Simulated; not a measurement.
# GePdMn, r2SCAN: a self-consistent calculation at fixed positions

Program: an electronic-structure code (development build), plane waves with its own PAW datasets. The cell is a known structure type with other elements put in, then strained and with its atoms displaced. It was generated, and needn't be a real material.

## Input

Lengths are in Å, energies in eV and positions fractional. Keys for the starting density, mixing and convergence are left out.

```yaml
crystal:
  lattice:
    - [-0.010032, 2.901741, 2.892657]
    - [2.903749, -0.025407, 2.908032]
    - [2.890815, 2.904182, -0.012473]
  atoms:
    - { symbol: Ge, position: [0.007679, 0.976261, 0.038464] }
    - { symbol: Pd, position: [0.231243, 0.249647, 0.30832] }
    - { symbol: Mn, position: [0.529837, 0.477406, 0.541148] }
kpoints:
  mp_grid: { grid: [5, 5, 5], shift: [0.5, 0.5, 0.5] }
magnetization:
  spin_polarized: false
scf:
  occupations: { method: fermi_dirac }
  lower_state_search: "off"
hamiltonian:
  pseudopotentials: { kind: paw }
  xc: r2scan
basis:
  ecutwfc: 500
```

## Result

- Free energy: -15190.8082 eV per cell, -5063.6027 eV per atom (its zero depends on the PAW datasets)
- Energy extrapolated to zero smearing: -15190.6993 eV per cell
- Valence electrons: 47
- k-points at the start of the run: 63
- Spin: not polarised

Electrons near each atom are the smooth valence density's integral over a sphere (radii in Å: Ge 1.40, Pd 1.40, Mn 1.40). The spheres may overlap, only waves up to 11 Å⁻¹ are summed, and the values aren't ionic charges.

| Atom | Electrons |
|---|---|
| Ge 1 | 13.07 |
| Pd 2 | 17.74 |
| Mn 3 | 14.43 |

Long-wave Fourier components of the smooth valence density, as its integral over the cell times exp(-iG·r), in electrons:

| h k l | d, Å | Re | Im |
|---|---|---|---|
| 0 1 0 | 3.379 | -0.81 | -12.7 |
| 0 0 1 | 3.359 | -5.28 | -11.4 |
| 1 0 0 | 3.355 | 0.85 | -10.9 |
| 1 1 1 | 3.340 | 2.66 | 14.1 |
| 1 0 1 | 2.916 | 7.28 | -4.33 |
| 1 1 0 | 2.906 | 8.34 | -0.88 |
| 0 1 1 | 2.902 | 8.95 | 1.98 |
| 0 1 -1 | 2.068 | 21.2 | 8.64 |
| 1 -1 0 | 2.065 | 22.3 | -3.08 |
| 1 2 1 | 2.055 | 22.4 | -3.03 |
| 1 0 -1 | 2.053 | 21.7 | 5.53 |
| 1 1 2 | 2.049 | 19.6 | -11.2 |
| 2 1 1 | 2.049 | 21.6 | -6.00 |
| 1 -1 1 | 1.766 | -0.96 | -4.86 |

This state isn't known to be the ground state.
